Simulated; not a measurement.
# Cs2AuTiCl6, PBE: a self-consistent calculation at fixed positions

Program: an electronic-structure code (development build), plane waves with its own PAW datasets. The cell is a known structure type with other elements put in, at an estimated volume. It was generated, and needn't be a real material.

## Input

Lengths are in Å, energies in eV and positions fractional. Keys for the starting density, mixing and convergence are left out.

```yaml
crystal:
  lattice:
    - [0.0, 5.216635, 5.216635]
    - [5.216635, 0.0, 5.216635]
    - [5.216635, 5.216635, 0.0]
  atoms:
    - { symbol: Cs, position: [0.25, 0.25, 0.25] }
    - { symbol: Cs, position: [0.75, 0.75, 0.75] }
    - { symbol: Au, position: [0.5, 0.5, 0.5] }
    - { symbol: Ti, position: [0.0, 0.0, 0.0], spin: 1.0 }
    - { symbol: Cl, position: [0.76, 0.24, 0.24] }
    - { symbol: Cl, position: [0.24, 0.76, 0.24] }
    - { symbol: Cl, position: [0.24, 0.76, 0.76] }
    - { symbol: Cl, position: [0.76, 0.24, 0.76] }
    - { symbol: Cl, position: [0.24, 0.24, 0.76] }
    - { symbol: Cl, position: [0.76, 0.76, 0.24] }
kpoints:
  mp_grid: { grid: [3, 3, 3], shift: [0.0, 0.0, 0.0] }
magnetization:
  spin_polarized: true
scf:
  occupations: { method: cold, width: 0.1292 }
hamiltonian:
  pseudopotentials: { kind: paw }
  xc: pbe
basis:
  ecutwfc: 420
```

## Result

- Free energy: -33481.7537 eV per cell, -3348.1754 eV per atom (its zero depends on the PAW datasets)
- Energy extrapolated to zero smearing: -33481.7508 eV per cell
- Valence electrons: 91
- k-points at the start of the run: 14 (the crystal's symmetry wasn't imposed)
- Spin: collinear
- Total spin moment of the cell: about 1.0 μB

Electrons near each atom are the smooth valence density's integral over a sphere (radii in Å: Cs 1.40, Au 1.40, Ti 1.40, Cl 1.28). The spheres may overlap, only waves up to 11 Å⁻¹ are summed, and the values aren't ionic charges. The spin moments are the program's own, from other spheres that don't overlap.

| Atom | Electrons | Spin moment, μB |
|---|---|---|
| Cs 1 | 6.69 | 0.00 |
| Cs 2 | 6.69 | 0.00 |
| Au 3 | 17.62 | -0.01 |
| Ti 4 | 10.67 | 0.83 |
| Cl 5 | 6.22 | 0.00 |
| Cl 6 | 6.22 | 0.00 |
| Cl 7 | 6.22 | 0.00 |
| Cl 8 | 6.22 | 0.00 |
| Cl 9 | 6.22 | 0.00 |
| Cl 10 | 6.22 | 0.00 |

Long-wave Fourier components of the smooth valence density, as its integral over the cell times exp(-iG·r), in electrons:

| h k l | d, Å | Re | Im |
|---|---|---|---|
| 0 0 1 | 6.024 | -4.19 | 0.00 |
| 0 1 0 | 6.024 | -4.19 | 0.00 |
| 1 0 0 | 6.024 | -4.19 | 0.00 |
| 1 1 1 | 6.024 | -4.20 | 0.00 |
| 0 1 1 | 5.217 | 25.0 | 0.00 |
| 1 0 1 | 5.217 | 25.0 | 0.00 |
| 1 1 0 | 5.217 | 25.0 | 0.00 |
| 0 1 -1 | 3.689 | 21.5 | 0.00 |
| 1 0 -1 | 3.689 | 21.5 | 0.00 |
| 1 1 2 | 3.689 | 21.4 | 0.00 |
| 1 -1 0 | 3.689 | 21.5 | 0.00 |
| 1 2 1 | 3.689 | 21.4 | 0.00 |
| 2 1 1 | 3.689 | 21.4 | 0.00 |
| 0 1 2 | 3.146 | -5.26 | 0.00 |

This state isn't known to be the ground state.
